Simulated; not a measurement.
# La2Ru4, PBE: a self-consistent calculation at fixed positions

Program: an electronic-structure code (development build), plane waves with its own PAW datasets. The cell is a slab in vacuum. It was generated, and needn't be a real material.

## Input

Lengths are in Å, energies in eV and positions fractional. Keys for the starting density, mixing and convergence are left out.

```yaml
crystal:
  lattice:
    - [5.459498, 0.0, 0.0]
    - [2.821616, -4.98832, 0.0]
    - [0.0, 0.0, 16.276456]
  atoms:
    - { symbol: La, position: [0.070873, 0.0876, 0.061759] }
    - { symbol: La, position: [0.40627, 0.396629, 0.118124] }
    - { symbol: Ru, position: [0.928525, 0.849088, 0.215335] }
    - { symbol: Ru, position: [0.925041, 0.384849, 0.217437] }
    - { symbol: Ru, position: [0.759834, 0.726247, 0.081084] }
    - { symbol: Ru, position: [0.43683, 0.878185, 0.215647] }
kpoints:
  mp_grid: { grid: [4, 4, 1], shift: [0.5, 0.0, 0.0] }
magnetization:
  spin_polarized: false
scf:
  occupations: { method: fermi_dirac }
  lower_state_search: "off"
hamiltonian:
  pseudopotentials: { kind: paw }
  xc: pbe
basis:
  ecutwfc: 420
```

## Result

- Free energy: -36008.8439 eV per cell, -6001.4740 eV per atom (its zero depends on the PAW datasets)
- Energy extrapolated to zero smearing: -36008.6178 eV per cell
- Valence electrons: 86
- k-points at the start of the run: 8
- Spin: not polarised

Electrons near each atom are the smooth valence density's integral over a sphere (radii in Å: La 1.40, Ru 1.40). The spheres may overlap, only waves up to 11 Å⁻¹ are summed, and the values aren't ionic charges.

| Atom | Electrons |
|---|---|
| La 1 | 8.35 |
| La 2 | 8.31 |
| Ru 3 | 14.95 |
| Ru 4 | 14.91 |
| Ru 5 | 14.99 |
| Ru 6 | 14.92 |

Long-wave Fourier components of the smooth valence density, as its integral over the cell times exp(-iG·r), in electrons:

| h k l | d, Å | Re | Im |
|---|---|---|---|
| 0 0 1 | 16.276 | 41.1 | -64.9 |
| 0 0 2 | 8.138 | -25.3 | -47.1 |
| 0 0 3 | 5.426 | -25.6 | 5.49 |
| 0 1 0 | 4.988 | 5.67 | 16.0 |
| 1 1 0 | 4.826 | -14.6 | -11.5 |
| 0 1 1 | 4.769 | 13.9 | 2.69 |
| 0 1 -1 | 4.769 | -11.1 | 11.7 |
| 1 0 0 | 4.752 | 12.5 | 12.5 |
| 1 1 1 | 4.627 | -16.8 | 6.91 |
| 1 1 -1 | 4.627 | 1.46 | -14.4 |
| 1 0 1 | 4.561 | 13.2 | -2.70 |
| 1 0 -1 | 4.561 | -4.20 | 16.7 |
| 0 1 2 | 4.253 | 5.15 | -5.87 |
| 0 1 -2 | 4.253 | -12.3 | -5.14 |

This state isn't known to be the ground state.
